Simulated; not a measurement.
# Ga4S8, PBE: a self-consistent calculation at fixed positions

Program: an electronic-structure code (development build), plane waves with its own PAW datasets. The cell is a known structure type with other elements put in, then strained and with its atoms displaced. It was generated, and needn't be a real material.

## Input

Lengths are in Å, energies in eV and positions fractional. Keys for the starting density, mixing and convergence are left out.

```yaml
crystal:
  lattice:
    - [5.951658, -0.090913, -0.089322]
    - [-0.090913, 5.895683, 0.113293]
    - [-0.089322, 0.113293, 5.8014]
  atoms:
    - { symbol: Ga, position: [0.996777, 0.995795, 0.992032] }
    - { symbol: Ga, position: [0.508344, 0.004206, 0.490562] }
    - { symbol: Ga, position: [0.501067, 0.493566, 0.997177] }
    - { symbol: Ga, position: [0.004466, 0.497729, 0.520271] }
    - { symbol: S, position: [0.365051, 0.388181, 0.397427] }
    - { symbol: S, position: [0.098663, 0.634839, 0.900813] }
    - { symbol: S, position: [0.88953, 0.118976, 0.616845] }
    - { symbol: S, position: [0.618225, 0.876616, 0.117056] }
    - { symbol: S, position: [0.613996, 0.623871, 0.618546] }
    - { symbol: S, position: [0.879343, 0.402377, 0.116506] }
    - { symbol: S, position: [0.116885, 0.878192, 0.396764] }
    - { symbol: S, position: [0.384602, 0.115196, 0.881419] }
kpoints:
  mp_grid: { grid: [3, 3, 3], shift: [0.5, 0.5, 0.0] }
magnetization:
  spin_polarized: false
scf:
  occupations: { method: fermi_dirac }
  lower_state_search: "off"
hamiltonian:
  pseudopotentials: { kind: paw }
  xc: pbe
basis:
  ecutwfc: 420
```

## Result

- Free energy: -22349.5126 eV per cell, -1862.4594 eV per atom (its zero depends on the PAW datasets)
- Energy extrapolated to zero smearing: -22349.3837 eV per cell
- Valence electrons: 100
- k-points at the start of the run: 14
- Spin: not polarised

Electrons near each atom are the smooth valence density's integral over a sphere (radii in Å: Ga 1.40, S 1.32). The spheres may overlap, only waves up to 11 Å⁻¹ are summed, and the values aren't ionic charges.

| Atom | Electrons |
|---|---|
| Ga 1 | 12.18 |
| Ga 2 | 12.12 |
| Ga 3 | 12.13 |
| Ga 4 | 12.20 |
| S 5 | 5.35 |
| S 6 | 5.41 |
| S 7 | 5.40 |
| S 8 | 5.36 |
| S 9 | 5.36 |
| S 10 | 5.36 |
| S 11 | 5.36 |
| S 12 | 5.35 |

Long-wave Fourier components of the smooth valence density, as its integral over the cell times exp(-iG·r), in electrons:

| h k l | d, Å | Re | Im |
|---|---|---|---|
| 1 0 0 | 5.948 | 0.71 | 0.56 |
| 0 1 0 | 5.890 | -0.12 | 0.73 |
| 0 0 1 | 5.796 | -0.17 | 1.85 |
| 1 -1 0 | 4.249 | 0.27 | -0.49 |
| 1 0 -1 | 4.214 | 0.23 | -1.05 |
| 0 1 1 | 4.212 | 0.24 | 0.16 |
| 1 1 0 | 4.124 | -0.75 | 1.63 |
| 1 0 1 | 4.091 | -0.05 | 2.90 |
| 0 1 -1 | 4.055 | -0.74 | 1.63 |
| 1 -1 -1 | 3.509 | 27.6 | -2.95 |
| 1 1 1 | 3.370 | 28.2 | 0.41 |
| 1 1 -1 | 3.351 | 27.7 | -0.63 |
| 1 -1 1 | 3.350 | 28.4 | -1.80 |
| 2 0 0 | 2.974 | 37.9 | -1.09 |

This state isn't known to be the ground state.
